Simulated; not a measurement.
# Lu4S8Pt2, r2SCAN: a self-consistent calculation at fixed positions

Program: an electronic-structure code (development build), plane waves with its own PAW datasets. The cell is a known structure type with other elements put in, at an estimated volume. It was generated, and needn't be a real material.

## Input

Lengths are in Å, energies in eV and positions fractional. Keys for the starting density, mixing and convergence are left out.

```yaml
crystal:
  lattice:
    - [0.0, 5.530367, 5.530367]
    - [5.530367, 0.0, 5.530367]
    - [5.530367, 5.530367, 0.0]
  atoms:
    - { symbol: Lu, position: [0.625, 0.625, 0.625] }
    - { symbol: Lu, position: [0.125, 0.625, 0.625] }
    - { symbol: Lu, position: [0.625, 0.625, 0.125] }
    - { symbol: Lu, position: [0.625, 0.125, 0.625] }
    - { symbol: S, position: [0.374, 0.374, 0.374] }
    - { symbol: S, position: [0.372, 0.876, 0.876] }
    - { symbol: S, position: [0.374, 0.374, 0.878] }
    - { symbol: S, position: [0.876, 0.372, 0.876] }
    - { symbol: S, position: [0.878, 0.374, 0.374] }
    - { symbol: S, position: [0.876, 0.876, 0.876] }
    - { symbol: S, position: [0.374, 0.878, 0.374] }
    - { symbol: S, position: [0.876, 0.876, 0.372] }
    - { symbol: Pt, position: [0.0, 0.0, 0.0] }
    - { symbol: Pt, position: [0.25, 0.25, 0.25] }
kpoints:
  mp_grid: { grid: [3, 3, 3], shift: [0.0, 0.0, 0.0] }
magnetization:
  spin_polarized: false
scf:
  occupations: { method: fermi_dirac }
  lower_state_search: "off"
hamiltonian:
  pseudopotentials: { kind: paw }
  xc: r2scan
basis:
  ecutwfc: 500
```

## Result

- Free energy: -91314.7752 eV per cell, -6522.4839 eV per atom (its zero depends on the PAW datasets)
- Energy extrapolated to zero smearing: -91314.5839 eV per cell
- Valence electrons: 184
- k-points at the start of the run: 4
- Spin: not polarised

Electrons near each atom are the smooth valence density's integral over a sphere (radii in Å: Lu 1.40, S 1.32, Pt 1.40). The spheres may overlap, only waves up to 11 Å⁻¹ are summed, and the values aren't ionic charges.

| Atom | Electrons |
|---|---|
| Lu 1 | 22.75 |
| Lu 2 | 22.75 |
| Lu 3 | 22.75 |
| Lu 4 | 22.75 |
| S 5 | 5.41 |
| S 6 | 5.41 |
| S 7 | 5.41 |
| S 8 | 5.41 |
| S 9 | 5.41 |
| S 10 | 5.41 |
| S 11 | 5.41 |
| S 12 | 5.41 |
| Pt 13 | 16.96 |
| Pt 14 | 16.96 |

Long-wave Fourier components of the smooth valence density, as its integral over the cell times exp(-iG·r), in electrons:

| h k l | d, Å | Re | Im |
|---|---|---|---|
| 0 0 1 | 6.386 | -15.5 | 15.5 |
| 0 1 0 | 6.386 | -15.5 | 15.5 |
| 1 0 0 | 6.386 | -15.5 | 15.5 |
| 1 1 1 | 6.386 | -15.5 | -15.5 |
| 0 1 -1 | 3.911 | 26.1 | 0.00 |
| 1 0 -1 | 3.911 | 26.1 | 0.00 |
| 1 1 2 | 3.911 | 26.1 | 0.00 |
| 1 -1 0 | 3.911 | 26.1 | 0.00 |
| 1 2 1 | 3.911 | 26.1 | 0.00 |
| 2 1 1 | 3.911 | 26.1 | 0.00 |
| 0 1 2 | 3.335 | 37.4 | 37.4 |
| 0 2 1 | 3.335 | 37.4 | 37.4 |
| 1 0 2 | 3.335 | 37.4 | 37.4 |
| 1 -1 1 | 3.335 | 37.4 | -37.4 |

This state isn't known to be the ground state.
